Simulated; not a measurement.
# Sb4Tl4Sn4, PBE with spin-orbit coupling: a self-consistent calculation at fixed positions

Program: an electronic-structure code (development build), plane waves with its own PAW datasets. The cell is a known structure type with other elements put in, at an estimated volume. It was generated, and needn't be a real material.

## Input

Lengths are in Å, energies in eV and positions fractional. Keys for the starting density, mixing and convergence are left out.

```yaml
crystal:
  lattice:
    - [-5.921272, 0.0, 0.0]
    - [2.960636, 0.0, 10.329217]
    - [2.960636, 5.309965, 0.0]
  atoms:
    - { symbol: Sb, position: [0.54823, 0.09646, 0.25] }
    - { symbol: Sb, position: [0.70177, 0.40354, 0.25] }
    - { symbol: Sb, position: [0.45177, 0.90354, 0.75] }
    - { symbol: Sb, position: [0.29823, 0.59646, 0.75] }
    - { symbol: Tl, position: [0.99921, 0.99842, 0.25] }
    - { symbol: Tl, position: [0.25079, 0.50158, 0.25] }
    - { symbol: Tl, position: [0.00079, 0.00158, 0.75] }
    - { symbol: Tl, position: [0.74921, 0.49842, 0.75] }
    - { symbol: Sn, position: [0.2952, 0.25, 0.5904] }
    - { symbol: Sn, position: [0.9548, 0.25, 0.9096] }
    - { symbol: Sn, position: [0.7048, 0.75, 0.4096] }
    - { symbol: Sn, position: [0.0452, 0.75, 0.0904] }
kpoints:
  mp_grid: { grid: [4, 2, 4], shift: [0.0, 0.5, 0.0] }
magnetization:
  noncollinear: true
  spin_orbit: true
scf:
  occupations: { method: fermi_dirac }
hamiltonian:
  pseudopotentials: { kind: paw_fr }
  xc: pbe
basis:
  ecutwfc: 420
```

## Result

- Free energy: -95968.7710 eV per cell, -7997.3976 eV per atom (its zero depends on the PAW datasets)
- Energy extrapolated to zero smearing: -95968.6756 eV per cell
- Valence electrons: 168
- k-points at the start of the run: 10
- Spin: spinor wavefunctions, with every site's spin moment under 0.01 μB

Electrons near each atom are the smooth valence density's integral over a sphere (radii in Å: Sb 1.40, Tl 1.40, Sn 1.40). The spheres may overlap, only waves up to 11 Å⁻¹ are summed, and the values aren't ionic charges.

| Atom | Electrons |
|---|---|
| Sb 1 | 12.95 |
| Sb 2 | 12.95 |
| Sb 3 | 12.95 |
| Sb 4 | 12.95 |
| Tl 5 | 11.43 |
| Tl 6 | 11.43 |
| Tl 7 | 11.43 |
| Tl 8 | 11.43 |
| Sn 9 | 12.10 |
| Sn 10 | 12.10 |
| Sn 11 | 12.10 |
| Sn 12 | 12.10 |

Long-wave Fourier components of the smooth valence density, as its integral over the cell times exp(-iG·r), in electrons:

| h k l | d, Å | Re | Im |
|---|---|---|---|
| 0 2 0 | 5.165 | 12.9 | 0.00 |
| 1 0 0 | 5.017 | 5.07 | 0.00 |
| 1 0 -1 | 5.017 | 5.07 | 0.00 |
| 1 -1 0 | 5.017 | 5.07 | 0.00 |
| 1 -1 -1 | 5.017 | -5.07 | 0.00 |
| 0 1 1 | 4.723 | -2.97 | 0.00 |
| 0 1 -1 | 4.723 | 2.97 | 0.00 |
| 1 1 0 | 4.135 | 8.44 | 0.00 |
| 1 1 -1 | 4.135 | -8.44 | 0.00 |
| 1 -2 0 | 4.135 | 8.44 | 0.00 |
| 1 -2 -1 | 4.135 | 8.44 | 0.00 |
| 1 2 0 | 3.228 | -16.9 | 0.00 |
| 1 2 -1 | 3.228 | -16.9 | 0.00 |
| 1 -3 0 | 3.228 | -16.9 | 0.00 |

This state isn't known to be the ground state.
